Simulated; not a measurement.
# Ba2Ru4F4, PBEsol: a self-consistent calculation at fixed positions

Program: an electronic-structure code (development build), plane waves with its own PAW datasets. The cell is a known structure type with other elements put in, then strained and with its atoms displaced. It was generated, and needn't be a real material.

## Input

Lengths are in Å, energies in eV and positions fractional. Keys for the starting density, mixing and convergence are left out.

```yaml
crystal:
  lattice:
    - [-0.020422, 5.873588, 0.009974]
    - [5.833965, -0.020422, -0.054339]
    - [2.954558, 2.917812, -5.219919]
  atoms:
    - { symbol: Ba, position: [0.874955, 0.121761, 0.747679] }
    - { symbol: Ba, position: [0.122859, 0.876689, 0.249802] }
    - { symbol: Ru, position: [0.499274, 0.4994, 0.996007] }
    - { symbol: Ru, position: [0.500861, 0.998144, 0.503271] }
    - { symbol: Ru, position: [0.00045, 0.495546, 0.000843] }
    - { symbol: Ru, position: [0.502934, 0.494438, 0.498246] }
    - { symbol: F, position: [0.382622, 0.140555, 0.727497] }
    - { symbol: F, position: [0.131738, 0.383385, 0.229138] }
    - { symbol: F, position: [0.619769, 0.865436, 0.272405] }
    - { symbol: F, position: [0.867555, 0.607735, 0.775018] }
kpoints:
  mp_grid: { grid: [4, 4, 4], shift: [0.0, 0.5, 0.0] }
magnetization:
  spin_polarized: false
scf:
  occupations: { method: gaussian, width: 0.0284 }
  lower_state_search: "off"
hamiltonian:
  pseudopotentials: { kind: paw }
  xc: pbesol
basis:
  ecutwfc: 420
```

## Result

- Free energy: -38185.7820 eV per cell, -3818.5782 eV per atom (its zero depends on the PAW datasets)
- Energy extrapolated to zero smearing: -38185.7791 eV per cell
- Valence electrons: 112
- k-points at the start of the run: 32
- Spin: not polarised

Electrons near each atom are the smooth valence density's integral over a sphere (radii in Å: Ba 1.40, Ru 1.40, F 0.96). The spheres may overlap, only waves up to 11 Å⁻¹ are summed, and the values aren't ionic charges.

| Atom | Electrons |
|---|---|
| Ba 1 | 7.38 |
| Ba 2 | 7.38 |
| Ru 3 | 15.29 |
| Ru 4 | 15.31 |
| Ru 5 | 15.46 |
| Ru 6 | 15.50 |
| F 7 | 6.88 |
| F 8 | 6.85 |
| F 9 | 6.84 |
| F 10 | 6.85 |

Long-wave Fourier components of the smooth valence density, as its integral over the cell times exp(-iG·r), in electrons:

| h k l | d, Å | Re | Im |
|---|---|---|---|
| 0 0 1 | 5.197 | -0.05 | 0.36 |
| 0 1 1 | 5.128 | -18.7 | -0.14 |
| 1 0 0 | 5.121 | -18.1 | 0.38 |
| 1 0 1 | 5.106 | 19.2 | -1.07 |
| 0 1 0 | 5.047 | -18.6 | -1.10 |
| 1 -1 0 | 4.153 | 0.27 | -0.03 |
| 1 1 1 | 4.125 | -0.14 | -0.35 |
| 1 -1 -1 | 3.269 | -14.0 | 0.70 |
| 1 1 2 | 3.248 | 13.9 | 0.77 |
| 1 -1 1 | 3.220 | 13.9 | 0.32 |
| 1 1 0 | 3.214 | -14.1 | -0.01 |
| 0 1 2 | 3.003 | -27.1 | -1.48 |
| 1 0 -1 | 2.989 | 26.5 | 0.25 |
| 1 0 2 | 2.980 | -27.2 | -0.18 |

This state isn't known to be the ground state.
